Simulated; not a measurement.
# CdNC7H4, PBEsol: a self-consistent calculation at fixed positions

Program: an electronic-structure code (development build), plane waves with its own PAW datasets. The cell is a known structure type with other elements put in, at an estimated volume. It was generated, and needn't be a real material.

## Input

Lengths are in Å, energies in eV and positions fractional. Keys for the starting density, mixing and convergence are left out.

```yaml
crystal:
  lattice:
    - [4.69893, 4.219867, 0.0]
    - [4.69893, -4.219867, 0.0]
    - [0.020993, 0.0, -4.077385]
  atoms:
    - { symbol: Cd, position: [0.10141, 0.10141, 0.01163] }
    - { symbol: "N", position: [0.771, 0.771, 0.818] }
    - { symbol: C, position: [0.2787, 0.2787, 0.214] }
    - { symbol: C, position: [0.4818, 0.1998, 0.29] }
    - { symbol: C, position: [0.1998, 0.4818, 0.29] }
    - { symbol: H, position: [0.540065, 0.042613, 0.225478] }
    - { symbol: H, position: [0.042613, 0.540065, 0.225478] }
    - { symbol: C, position: [0.61, 0.3276, 0.452] }
    - { symbol: C, position: [0.3276, 0.61, 0.452] }
    - { symbol: H, position: [0.767439, 0.268779, 0.514226] }
    - { symbol: H, position: [0.268779, 0.767439, 0.514226] }
    - { symbol: C, position: [0.5322, 0.5322, 0.533] }
    - { symbol: C, position: [0.6666, 0.6666, 0.691] }
kpoints:
  mp_grid: { grid: [3, 3, 5], shift: [0.5, 0.5, 0.5] }
magnetization:
  spin_polarized: false
scf:
  occupations: { method: methfessel_paxton, width: 0.0995 }
  lower_state_search: "off"
hamiltonian:
  pseudopotentials: { kind: paw }
  xc: pbesol
basis:
  ecutwfc: 420
```

## Result

- Free energy: -10346.3260 eV per cell, -795.8712 eV per atom (its zero depends on the PAW datasets)
- Energy extrapolated to zero smearing: -10346.3252 eV per cell
- Valence electrons: 57
- k-points at the start of the run: 16
- Spin: not polarised

Electrons near each atom are the smooth valence density's integral over a sphere (radii in Å: Cd 1.40, N 1.02, C 1.06, H 0.66). The spheres may overlap, only waves up to 11 Å⁻¹ are summed, and the values aren't ionic charges.

| Atom | Electrons |
|---|---|
| Cd 1 | 18.98 |
| N 2 | 5.38 |
| C 3 | 4.80 |
| C 4 | 4.82 |
| C 5 | 4.82 |
| H 6 | 0.91 |
| H 7 | 0.91 |
| C 8 | 4.79 |
| C 9 | 4.79 |
| H 10 | 0.91 |
| H 11 | 0.91 |
| C 12 | 4.93 |
| C 13 | 5.15 |

Long-wave Fourier components of the smooth valence density, as its integral over the cell times exp(-iG·r), in electrons:

| h k l | d, Å | Re | Im |
|---|---|---|---|
| 0 1 0 | 6.279 | 2.53 | -10.5 |
| 1 0 0 | 6.279 | 2.53 | -10.5 |
| 1 1 0 | 4.699 | 2.46 | -8.76 |
| 1 -1 0 | 4.220 | 23.7 | 0.00 |
| 0 0 1 | 4.077 | 5.83 | -5.95 |
| 0 1 1 | 3.425 | 6.64 | -6.58 |
| 1 0 1 | 3.425 | 6.64 | -6.58 |
| 0 1 -1 | 3.414 | 29.8 | -8.75 |
| 1 0 -1 | 3.414 | 29.8 | -8.75 |
| 0 2 0 | 3.140 | -1.30 | -16.2 |
| 2 0 0 | 3.140 | -1.30 | -16.2 |
| 1 1 1 | 3.087 | 1.59 | -13.2 |
| 1 1 -1 | 3.072 | -11.3 | -13.4 |
| 1 2 0 | 2.937 | -3.86 | -14.2 |

This state isn't known to be the ground state.
